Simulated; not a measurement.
# SbS2Na, a composed functional: a self-consistent calculation at fixed positions

Program: an electronic-structure code (development build), plane waves with its own PAW datasets. The cell is a known structure type with other elements put in, at an estimated volume. It was generated, and needn't be a real material.

## Input

Lengths are in Å, energies in eV and positions fractional. Keys for the starting density, mixing and convergence are left out.

```yaml
crystal:
  lattice:
    - [2.001683, 3.467016, 0.0]
    - [-2.001683, 3.467016, 0.0]
    - [0.0, -2.311341, 6.69425]
  atoms:
    - { symbol: Sb, position: [0.0, 0.0, 0.0] }
    - { symbol: S, position: [0.25749, 0.25749, 0.77247] }
    - { symbol: S, position: [0.74251, 0.74251, 0.22753] }
    - { symbol: Na, position: [0.5, 0.5, 0.5] }
kpoints:
  mp_grid: { grid: [5, 5, 3], shift: [0.0, 0.0, 0.0] }
magnetization:
  spin_polarized: false
scf:
  occupations: { method: fermi_dirac }
  lower_state_search: "off"
hamiltonian:
  pseudopotentials: { kind: paw }
  xc:
    exchange: { pbe: { weight: 1.0, kappa: 1.008, mu: 0.1828 } }
    correlation: lyp
basis:
  ecutwfc: 420
```

## Result

- Free energy: -9730.9293 eV per cell, -2432.7323 eV per atom (its zero depends on the PAW datasets)
- Energy extrapolated to zero smearing: -9730.9285 eV per cell
- Valence electrons: 36
- k-points at the start of the run: 24
- Spin: not polarised

Electrons near each atom are the smooth valence density's integral over a sphere (radii in Å: Sb 1.40, S 1.32, Na 1.40). The spheres may overlap, only waves up to 11 Å⁻¹ are summed, and the values aren't ionic charges.

| Atom | Electrons |
|---|---|
| Sb 1 | 12.86 |
| S 2 | 5.30 |
| S 3 | 5.30 |
| Na 4 | 8.24 |

Long-wave Fourier components of the smooth valence density, as the integral over the cell of the density times exp(-iG·r), in electrons:

| h k l | d, Å | Re | Im |
|---|---|---|---|
| 0 0 1 | 6.694 | 6.28 | 0.00 |
| 1 0 0 | 3.417 | 2.40 | 0.00 |
| 1 1 -1 | 3.417 | 2.40 | 0.00 |
| 0 1 0 | 3.417 | 2.40 | 0.00 |
| 0 0 2 | 3.347 | 10.4 | 0.00 |
| 1 0 -1 | 3.277 | 10.2 | 0.00 |
| 1 1 0 | 3.277 | 10.2 | 0.00 |
| 0 1 -1 | 3.277 | 10.2 | 0.00 |
| 1 0 1 | 2.853 | 19.7 | 0.00 |
| 0 1 1 | 2.853 | 19.7 | 0.00 |
| 1 1 -2 | 2.853 | 19.7 | 0.00 |
| 1 0 -2 | 2.624 | 0.65 | 0.00 |
| 0 1 -2 | 2.624 | 0.65 | 0.00 |
| 1 1 1 | 2.624 | 0.65 | 0.00 |

This state isn't known to be the ground state.
